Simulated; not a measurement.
# Cs3AlF6, PBE with spin-orbit coupling: a self-consistent calculation at fixed positions

Program: an electronic-structure code (development build), plane waves with its own PAW datasets. The cell matches entry 7713192 of the Crystallography Open Database, at 0.979 times its volume per atom.

## Input

Lengths are in Å, energies in eV and positions fractional. Keys for the starting density, mixing and convergence are left out.

```yaml
crystal:
  lattice:
    - [0.0, 4.638182, 4.638182]
    - [4.638182, 0.0, 4.638182]
    - [4.638182, 4.638182, 0.0]
  atoms:
    - { symbol: Cs, position: [0.25, 0.25, 0.25] }
    - { symbol: Cs, position: [0.75, 0.75, 0.75] }
    - { symbol: Cs, position: [0.0, 0.0, 0.0] }
    - { symbol: Al, position: [0.5, 0.5, 0.5] }
    - { symbol: F, position: [0.3076, 0.6924, 0.3076] }
    - { symbol: F, position: [0.3076, 0.6924, 0.6924] }
    - { symbol: F, position: [0.6924, 0.3076, 0.6924] }
    - { symbol: F, position: [0.6924, 0.3076, 0.3076] }
    - { symbol: F, position: [0.3076, 0.3076, 0.6924] }
    - { symbol: F, position: [0.6924, 0.6924, 0.3076] }
kpoints:
  mp_grid: { grid: [4, 4, 4], shift: [0.0, 0.0, 0.0] }
magnetization:
  noncollinear: true
  spin_orbit: true
scf:
  occupations: { method: fermi_dirac }
hamiltonian:
  pseudopotentials: { kind: paw_fr }
  xc: pbe
basis:
  ecutwfc: 420
```

## Result

- Free energy: -22427.1538 eV per cell, -2242.7154 eV per atom (its zero depends on the PAW datasets)
- Energy extrapolated to zero smearing: -22427.1538 eV per cell
- Valence electrons: 72
- k-points at the start of the run: 8
- Spin: spinor wavefunctions, with every site's spin moment under 0.01 μB

Electrons near each atom are the smooth valence density's integral over a sphere (radii in Å: Cs 1.40, Al 1.40, F 0.96). The spheres may overlap, only waves up to 11 Å⁻¹ are summed, and the values aren't ionic charges.

| Atom | Electrons |
|---|---|
| Cs 1 | 6.69 |
| Cs 2 | 6.69 |
| Cs 3 | 6.73 |
| Al 4 | 5.16 |
| F 5 | 6.76 |
| F 6 | 6.76 |
| F 7 | 6.76 |
| F 8 | 6.76 |
| F 9 | 6.76 |
| F 10 | 6.76 |

Long-wave Fourier components of the smooth valence density, as its integral over the cell times exp(-iG·r), in electrons:

| h k l | d, Å | Re | Im |
|---|---|---|---|
| 0 1 0 | 5.356 | -9.55 | 0.00 |
| 1 0 0 | 5.356 | -9.55 | 0.00 |
| 1 1 1 | 5.356 | -9.55 | 0.00 |
| 0 0 1 | 5.356 | -9.55 | 0.00 |
| 0 1 1 | 4.638 | 12.1 | 0.00 |
| 1 0 1 | 4.638 | 12.1 | 0.00 |
| 1 1 0 | 4.638 | 12.1 | 0.00 |
| 0 1 -1 | 3.280 | 5.39 | 0.00 |
| 1 0 -1 | 3.280 | 5.39 | 0.00 |
| 1 1 2 | 3.280 | 5.39 | 0.00 |
| 1 2 1 | 3.280 | 5.39 | 0.00 |
| 1 -1 0 | 3.280 | 5.39 | 0.00 |
| 2 1 1 | 3.280 | 5.39 | 0.00 |
| 0 1 2 | 2.797 | 4.21 | 0.00 |

This state isn't known to be the ground state.
